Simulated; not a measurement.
# Ca4Sb4Cu4, PBE +U: a self-consistent calculation at fixed positions

Program: an electronic-structure code (development build), plane waves with its own PAW datasets. The cell is a crystal's, with a point defect. It was generated, and needn't be a real material.

## Input

Lengths are in Å, energies in eV and positions fractional. Keys for the starting density, mixing and convergence are left out.

```yaml
crystal:
  lattice:
    - [6.720436, 4.056171, 0.025368]
    - [-2.116393, 3.841825, 0.029166]
    - [4.414939, 0.166803, 8.451034]
  atoms:
    - { symbol: Ca, position: [0.020705, 0.002083, 0.99155] }
    - { symbol: Ca, position: [0.507781, 0.513736, 0.998538] }
    - { symbol: Ca, position: [0.240927, 0.775727, 0.507894] }
    - { symbol: Sb, position: [0.764136, 0.258373, 0.48378] }
    - { symbol: Sb, position: [0.307221, 0.385864, 0.760007] }
    - { symbol: Ca, position: [0.776275, 0.904904, 0.772007] }
    - { symbol: Sb, position: [0.201771, 0.092957, 0.241115] }
    - { symbol: Sb, position: [0.7307, 0.609579, 0.24425] }
    - { symbol: Cu, position: [0.052296, 0.66454, 0.253308], spin: 1.0 }
    - { symbol: Cu, position: [0.534073, 0.120007, 0.253382], spin: 1.0 }
    - { symbol: Cu, position: [0.461849, 0.8566, 0.737617], spin: 1.0 }
    - { symbol: Cu, position: [0.948478, 0.396656, 0.762546], spin: 1.0 }
kpoints:
  mp_grid: { grid: [3, 4, 2], shift: [0.0, 0.5, 0.5] }
magnetization:
  spin_polarized: true
scf:
  occupations: { method: gaussian, width: 0.0769 }
hamiltonian:
  pseudopotentials: { kind: paw }
  xc: pbe
  hubbard:
    sites: [{ species: Cu, l: d, u_eff: 6.02 }]
    projectors: all-electron-ortho-atomic
basis:
  ecutwfc: 420
```

## Result

- Free energy: -59705.9595 eV per cell, -4975.4966 eV per atom (its zero depends on the PAW datasets)
- Energy extrapolated to zero smearing: -59705.9475 eV per cell
- Valence electrons: 176
- k-points at the start of the run: 12
- Spin: collinear, with every site's spin moment under 0.01 μB

Electrons near each atom are the smooth valence density's integral over a sphere (radii in Å: Ca 1.40, Sb 1.40, Cu 1.40). The spheres may overlap, only waves up to 11 Å⁻¹ are summed, and the values aren't ionic charges.

| Atom | Electrons |
|---|---|
| Ca 1 | 8.43 |
| Ca 2 | 8.44 |
| Ca 3 | 8.35 |
| Sb 4 | 12.91 |
| Sb 5 | 13.26 |
| Ca 6 | 8.68 |
| Sb 7 | 13.34 |
| Sb 8 | 13.18 |
| Cu 9 | 18.78 |
| Cu 10 | 18.48 |
| Cu 11 | 18.64 |
| Cu 12 | 18.50 |

Long-wave Fourier components of the smooth valence density, as the integral over the cell of the density times exp(-iG·r), in electrons:

| h k l | d, Å | Re | Im |
|---|---|---|---|
| 0 0 1 | 8.452 | -2.02 | -5.37 |
| 1 0 1 | 7.131 | 4.00 | -9.58 |
| 1 0 0 | 7.099 | -0.25 | -0.02 |
| 1 0 2 | 4.589 | -2.25 | 12.7 |
| 1 0 -1 | 4.563 | -1.31 | 0.64 |
| 0 1 0 | 4.255 | -0.67 | -0.34 |
| 0 1 -1 | 4.229 | -4.83 | 12.3 |
| 0 0 2 | 4.226 | -73.8 | 5.09 |
| 2 0 1 | 3.922 | -23.9 | 3.01 |
| 1 1 0 | 3.892 | -13.1 | -6.29 |
| 1 -1 1 | 3.763 | -24.7 | -1.79 |
| 2 0 2 | 3.566 | -27.0 | -2.64 |
| 1 1 1 | 3.554 | 17.4 | -1.11 |
| 2 0 0 | 3.549 | 17.3 | 0.00 |

This state isn't known to be the ground state.
